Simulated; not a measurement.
# Sn2Ni4Cu2, PBE: a self-consistent calculation at fixed positions

Program: an electronic-structure code (development build), plane waves with its own PAW datasets. The cell is a slab in vacuum. It was generated, and needn't be a real material.

## Input

Lengths are in Å, energies in eV and positions fractional. Keys for the starting density, mixing and convergence are left out.

```yaml
crystal:
  lattice:
    - [5.907041, 0.0, 0.0]
    - [0.04822, 4.106548, 0.0]
    - [0.0, 0.0, 16.131817]
  atoms:
    - { symbol: Sn, position: [0.748867, 0.755251, 0.065053] }
    - { symbol: Sn, position: [0.229056, 0.247601, 0.18348] }
    - { symbol: Ni, position: [0.517354, 0.241384, 0.051882] }
    - { symbol: Ni, position: [0.982445, 0.735357, 0.187414] }
    - { symbol: Ni, position: [0.988228, 0.242978, 0.060783] }
    - { symbol: Ni, position: [0.474727, 0.741559, 0.195973] }
    - { symbol: Cu, position: [0.260458, 0.757026, 0.064069] }
    - { symbol: Cu, position: [0.735611, 0.229377, 0.186815] }
kpoints:
  mp_grid: { grid: [3, 5, 1], shift: [0.0, 0.5, 0.0] }
magnetization:
  spin_polarized: false
scf:
  occupations: { method: cold, width: 0.0855 }
  lower_state_search: "off"
hamiltonian:
  pseudopotentials: { kind: paw }
  xc: pbe
basis:
  ecutwfc: 420
```

## Result

- Free energy: -48654.1808 eV per cell, -6081.7726 eV per atom (its zero depends on the PAW datasets)
- Energy extrapolated to zero smearing: -48654.1804 eV per cell
- Valence electrons: 138
- k-points at the start of the run: 8
- Spin: not polarised

Electrons near each atom are the smooth valence density's integral over a sphere (radii in Å: Sn 1.40, Ni 1.38, Cu 1.40). The spheres may overlap, only waves up to 11 Å⁻¹ are summed, and the values aren't ionic charges.

| Atom | Electrons |
|---|---|
| Sn 1 | 12.59 |
| Sn 2 | 12.52 |
| Ni 3 | 17.65 |
| Ni 4 | 17.75 |
| Ni 5 | 17.75 |
| Ni 6 | 17.62 |
| Cu 7 | 18.58 |
| Cu 8 | 18.62 |

Long-wave Fourier components of the smooth valence density, as its integral over the cell times exp(-iG·r), in electrons:

| h k l | d, Å | Re | Im |
|---|---|---|---|
| 0 0 1 | 16.132 | 88.8 | -88.2 |
| 0 0 2 | 8.066 | 0.59 | -90.2 |
| 1 0 0 | 5.907 | -1.11 | 2.32 |
| 1 0 1 | 5.546 | 3.01 | -0.77 |
| 1 0 -1 | 5.546 | -4.07 | -0.52 |
| 0 0 3 | 5.377 | -30.2 | -30.7 |
| 1 0 2 | 4.766 | 0.54 | -7.62 |
| 1 0 -2 | 4.766 | -2.09 | -3.94 |
| 0 1 0 | 4.106 | 2.62 | 0.07 |
| 0 0 4 | 4.033 | 5.02 | 0.18 |
| 0 1 1 | 3.980 | 6.64 | -4.82 |
| 0 1 -1 | 3.980 | -1.74 | -2.94 |
| 1 0 3 | 3.976 | -9.19 | -8.45 |
| 1 0 -3 | 3.976 | 1.82 | -3.51 |

This state isn't known to be the ground state.
